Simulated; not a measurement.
# As4Be2, PBE: a self-consistent calculation at fixed positions

Program: an electronic-structure code (development build), plane waves with its own PAW datasets. The cell is a known structure type with other elements put in, at an estimated volume. It was generated, and needn't be a real material.

## Input

Lengths are in Å, energies in eV and positions fractional. Keys for the starting density, mixing and convergence are left out.

```yaml
crystal:
  lattice:
    - [3.595917, 0.0, 0.0]
    - [0.0, 3.595917, 0.0]
    - [0.0, 0.0, 7.364923]
  atoms:
    - { symbol: As, position: [0.0, 0.5, 0.33] }
    - { symbol: As, position: [0.5, 0.0, 0.67] }
    - { symbol: As, position: [0.0, 0.0, 0.0] }
    - { symbol: As, position: [0.5, 0.5, 0.0] }
    - { symbol: Be, position: [0.0, 0.5, 0.735] }
    - { symbol: Be, position: [0.5, 0.0, 0.265] }
kpoints:
  mp_grid: { grid: [5, 5, 3], shift: [0.5, 0.5, 0.5] }
magnetization:
  spin_polarized: false
scf:
  occupations: { method: fermi_dirac }
  lower_state_search: "off"
hamiltonian:
  pseudopotentials: { kind: paw }
  xc: pbe
basis:
  ecutwfc: 420
```

## Result

- Free energy: -19606.1400 eV per cell, -3267.6900 eV per atom (its zero depends on the PAW datasets)
- Energy extrapolated to zero smearing: -19606.0783 eV per cell
- Valence electrons: 64
- k-points at the start of the run: 12
- Spin: not polarised

Electrons near each atom are the smooth valence density's integral over a sphere (radii in Å: As 1.40, Be 1.31). The spheres may overlap, only waves up to 11 Å⁻¹ are summed, and the values aren't ionic charges.

| Atom | Electrons |
|---|---|
| As 1 | 13.87 |
| As 2 | 13.87 |
| As 3 | 14.26 |
| As 4 | 14.26 |
| Be 5 | 1.65 |
| Be 6 | 1.65 |

Long-wave Fourier components of the smooth valence density, as its integral over the cell times exp(-iG·r), in electrons:

| h k l | d, Å | Re | Im |
|---|---|---|---|
| 0 0 1 | 7.365 | 14.0 | 0.00 |
| 0 0 2 | 3.683 | 8.83 | 0.00 |
| 0 1 1 | 3.231 | 0.00 | 17.2 |
| 0 1 -1 | 3.231 | 0.00 | -17.2 |
| 1 0 1 | 3.231 | 0.00 | -17.2 |
| 1 0 -1 | 3.231 | 0.00 | 17.2 |
| 0 1 2 | 2.573 | 0.00 | -15.1 |
| 0 1 -2 | 2.573 | 0.00 | 15.1 |
| 1 0 2 | 2.573 | 0.00 | 15.1 |
| 1 0 -2 | 2.573 | 0.00 | -15.1 |
| 1 1 0 | 2.543 | -0.38 | 0.00 |
| 1 -1 0 | 2.543 | -0.38 | 0.00 |
| 0 0 3 | 2.455 | 34.6 | 0.00 |
| 1 1 1 | 2.404 | 25.1 | 0.00 |

This state isn't known to be the ground state.
